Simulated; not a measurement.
# Pu4S8, PBE: a self-consistent calculation at fixed positions

Program: an electronic-structure code (development build), plane waves with its own PAW datasets. The cell matches entry 2101580 of the Crystallography Open Database, at 1.022 times its volume per atom.

## Input

Lengths are in Å, energies in eV and positions fractional. Keys for the starting density, mixing and convergence are left out.

```yaml
crystal:
  lattice:
    - [3.97103845, 0.0, 0.0]
    - [0.0, 3.97103845, 0.0]
    - [0.0, 0.0, 16.03723468]
  atoms:
    - { symbol: Pu, position: [0.0, 0.0, 0.009] }
    - { symbol: Pu, position: [0.0, 0.0, 0.509] }
    - { symbol: Pu, position: [0.5, 0.5, 0.241] }
    - { symbol: Pu, position: [0.5, 0.5, 0.741] }
    - { symbol: S, position: [0.0, 0.0, 0.1925] }
    - { symbol: S, position: [0.0, 0.0, 0.6925] }
    - { symbol: S, position: [0.5, 0.5, 0.0575] }
    - { symbol: S, position: [0.5, 0.5, 0.5575] }
    - { symbol: S, position: [0.5, 0.0, 0.375] }
    - { symbol: S, position: [0.5, 0.0, 0.875] }
    - { symbol: S, position: [0.0, 0.5, 0.375] }
    - { symbol: S, position: [0.0, 0.5, 0.875] }
kpoints:
  mp_grid: { grid: [5, 5, 2], shift: [0.5, 0.5, 0.5] }
magnetization:
  spin_polarized: true
scf:
  occupations: { method: gaussian, width: 0.1473 }
hamiltonian:
  pseudopotentials: { kind: paw }
  xc: pbe
basis:
  ecutwfc: 420
```

## Result

- Free energy: -67520.7383 eV per cell, -5626.7282 eV per atom (its zero depends on the PAW datasets)
- Energy extrapolated to zero smearing: -67520.6117 eV per cell
- Valence electrons: 112
- k-points at the start of the run: 6
- Spin: collinear
- Total spin moment of the cell: about 19.2 μB

Electrons near each atom are the smooth valence density's integral over a sphere (radii in Å: Pu 1.40, S 1.32). The spheres may overlap, only waves up to 11 Å⁻¹ are summed, and the values aren't ionic charges. The spin moments are the program's own, from other spheres that don't overlap.

| Atom | Electrons | Spin moment, μB |
|---|---|---|
| Pu 1 | 13.19 | 4.71 |
| Pu 2 | 13.19 | 4.71 |
| Pu 3 | 13.19 | 4.71 |
| Pu 4 | 13.19 | 4.71 |
| S 5 | 5.36 | -0.14 |
| S 6 | 5.36 | -0.14 |
| S 7 | 5.36 | -0.14 |
| S 8 | 5.36 | -0.14 |
| S 9 | 5.23 | -0.11 |
| S 10 | 5.23 | -0.11 |
| S 11 | 5.23 | -0.11 |
| S 12 | 5.23 | -0.11 |

Long-wave Fourier components of the smooth valence density, as the integral over the cell of the density times exp(-iG·r), in electrons:

| h k l | d, Å | Re | Im |
|---|---|---|---|
| 0 0 2 | 8.019 | 0.00 | 0.83 |
| 0 0 4 | 4.009 | 26.1 | 0.00 |
| 0 1 2 | 3.559 | 25.6 | 0.00 |
| 0 1 -2 | 3.559 | 25.6 | 0.00 |
| 1 0 2 | 3.559 | 25.6 | 0.00 |
| 1 0 -2 | 3.559 | 25.6 | 0.00 |
| 0 1 4 | 2.821 | 0.00 | 3.40 |
| 0 1 -4 | 2.821 | 0.00 | -3.40 |
| 1 0 4 | 2.821 | 0.00 | 3.40 |
| 1 0 -4 | 2.821 | 0.00 | -3.40 |
| 1 1 0 | 2.808 | 27.4 | 0.00 |
| 1 -1 0 | 2.808 | 27.4 | 0.00 |
| 0 0 6 | 2.673 | 0.00 | -23.2 |
| 1 1 2 | 2.650 | 0.00 | -16.4 |

This state isn't known to be the ground state. An open f shell has many self-consistent states, and a run often ends in a higher one.
